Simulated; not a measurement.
# Se2In2, PBE: a self-consistent calculation at fixed positions

Program: an electronic-structure code (development build), plane waves with its own PAW datasets. The cell matches entry 2106552 of the Crystallography Open Database, at 0.989 times its volume per atom.

## Input

Lengths are in Å, energies in eV and positions fractional. Keys for the starting density, mixing and convergence are left out.

```yaml
crystal:
  lattice:
    - [1.992454, 3.451029, 0.0]
    - [-1.992454, 3.451029, 0.0]
    - [0.0, -2.300686, 8.408154]
  atoms:
    - { symbol: Se, position: [0.6165, 0.6165, 0.8495] }
    - { symbol: Se, position: [0.8281, 0.8281, 0.4843] }
    - { symbol: In, position: [0.0, 0.0, 0.0] }
    - { symbol: In, position: [0.1114, 0.1114, 0.3342] }
kpoints:
  mp_grid: { grid: [5, 5, 2], shift: [0.0, 0.0, 0.0] }
magnetization:
  spin_polarized: false
scf:
  occupations: { method: fermi_dirac }
  lower_state_search: "off"
hamiltonian:
  pseudopotentials: { kind: paw }
  xc: pbe
basis:
  ecutwfc: 420
```

## Result

- Free energy: -22135.8142 eV per cell, -5533.9535 eV per atom (its zero depends on the PAW datasets)
- Energy extrapolated to zero smearing: -22135.8128 eV per cell
- Valence electrons: 58
- k-points at the start of the run: 18
- Spin: not polarised

Electrons near each atom are the smooth valence density's integral over a sphere (radii in Å: Se 1.40, In 1.40). The spheres may overlap, only waves up to 11 Å⁻¹ are summed, and the values aren't ionic charges.

| Atom | Electrons |
|---|---|
| Se 1 | 15.02 |
| Se 2 | 15.03 |
| In 3 | 11.52 |
| In 4 | 11.52 |

Long-wave Fourier components of the smooth valence density, as its integral over the cell times exp(-iG·r), in electrons:

| h k l | d, Å | Re | Im |
|---|---|---|---|
| 0 0 1 | 8.408 | -0.31 | 0.51 |
| 0 0 2 | 4.204 | 13.4 | 23.0 |
| 0 1 0 | 3.419 | 11.6 | 12.9 |
| 1 1 -1 | 3.419 | 11.6 | -12.9 |
| 1 0 0 | 3.419 | 11.6 | 12.9 |
| 0 1 -1 | 3.329 | 4.37 | 10.1 |
| 1 1 0 | 3.329 | 4.37 | -10.1 |
| 1 0 -1 | 3.329 | 4.37 | 10.1 |
| 0 1 1 | 3.027 | -14.4 | -15.1 |
| 1 0 1 | 3.027 | -14.4 | -15.1 |
| 1 1 -2 | 3.027 | -14.4 | 15.1 |
| 0 1 -2 | 2.848 | 16.3 | 10.9 |
| 1 1 1 | 2.848 | 16.3 | -10.9 |
| 1 0 -2 | 2.848 | 16.3 | 10.9 |

This state isn't known to be the ground state.
